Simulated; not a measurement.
# ErSe2Cs, PBE: a self-consistent calculation at fixed positions

Program: an electronic-structure code (development build), plane waves with its own PAW datasets. The cell is a known structure type with other elements put in, then strained and with its atoms displaced. It was generated, and needn't be a real material.

## Input

Lengths are in Å, energies in eV and positions fractional. Keys for the starting density, mixing and convergence are left out.

```yaml
crystal:
  lattice:
    - [2.198111, 3.772261, -0.03502]
    - [-2.223326, 3.786819, -0.01396]
    - [-2.254754, 1.213635, 8.223842]
  atoms:
    - { symbol: Er, position: [0.951399, 0.007479, 0.007079] }
    - { symbol: Se, position: [0.302922, 0.448858, 0.791811] }
    - { symbol: Se, position: [0.709778, 0.551521, 0.204456] }
    - { symbol: Cs, position: [0.501662, 0.977551, 0.489921] }
kpoints:
  mp_grid: { grid: [5, 5, 3], shift: [0.5, 0.5, 0.0] }
magnetization:
  spin_polarized: true
scf:
  occupations: { method: gaussian, width: 0.2346 }
hamiltonian:
  pseudopotentials: { kind: paw }
  xc: pbe
basis:
  ecutwfc: 420
```

## Result

- Free energy: -28702.2431 eV per cell, -7175.5608 eV per atom (its zero depends on the PAW datasets)
- Energy extrapolated to zero smearing: -28702.2044 eV per cell
- Valence electrons: 63
- k-points at the start of the run: 38
- Spin: collinear
- Total spin moment of the cell: about 2.8 μB

Electrons near each atom are the smooth valence density's integral over a sphere (radii in Å: Er 1.40, Se 1.40, Cs 1.40). The spheres may overlap, only waves up to 11 Å⁻¹ are summed, and the values aren't ionic charges. The spin moments are the program's own, from other spheres that don't overlap.

| Atom | Electrons | Spin moment, μB |
|---|---|---|
| Er 1 | 19.71 | 2.69 |
| Se 2 | 14.99 | 0.04 |
| Se 3 | 15.04 | 0.03 |
| Cs 4 | 6.71 | 0.00 |

Long-wave Fourier components of the smooth valence density, as the integral over the cell of the density times exp(-iG·r), in electrons:

| h k l | d, Å | Re | Im |
|---|---|---|---|
| 0 0 1 | 8.221 | 21.1 | -1.27 |
| 0 0 2 | 4.110 | -0.47 | -1.42 |
| 0 1 1 | 3.783 | 13.2 | -2.36 |
| 1 0 0 | 3.752 | 3.95 | 5.26 |
| 1 1 0 | 3.743 | 10.7 | 3.62 |
| 0 1 0 | 3.654 | -3.07 | -0.15 |
| 1 0 -1 | 3.651 | -5.24 | 6.50 |
| 1 1 1 | 3.600 | -3.99 | 4.90 |
| 0 1 2 | 3.254 | 40.8 | -0.63 |
| 1 1 -1 | 3.241 | 39.8 | 3.57 |
| 1 0 1 | 3.217 | 37.2 | 3.51 |
| 1 0 -2 | 3.035 | 4.79 | 6.38 |
| 0 1 -1 | 3.021 | -0.89 | -0.13 |
| 1 1 2 | 2.981 | 0.52 | 1.90 |

This state isn't known to be the ground state. An open f shell has many self-consistent states, and a run often ends in a higher one.
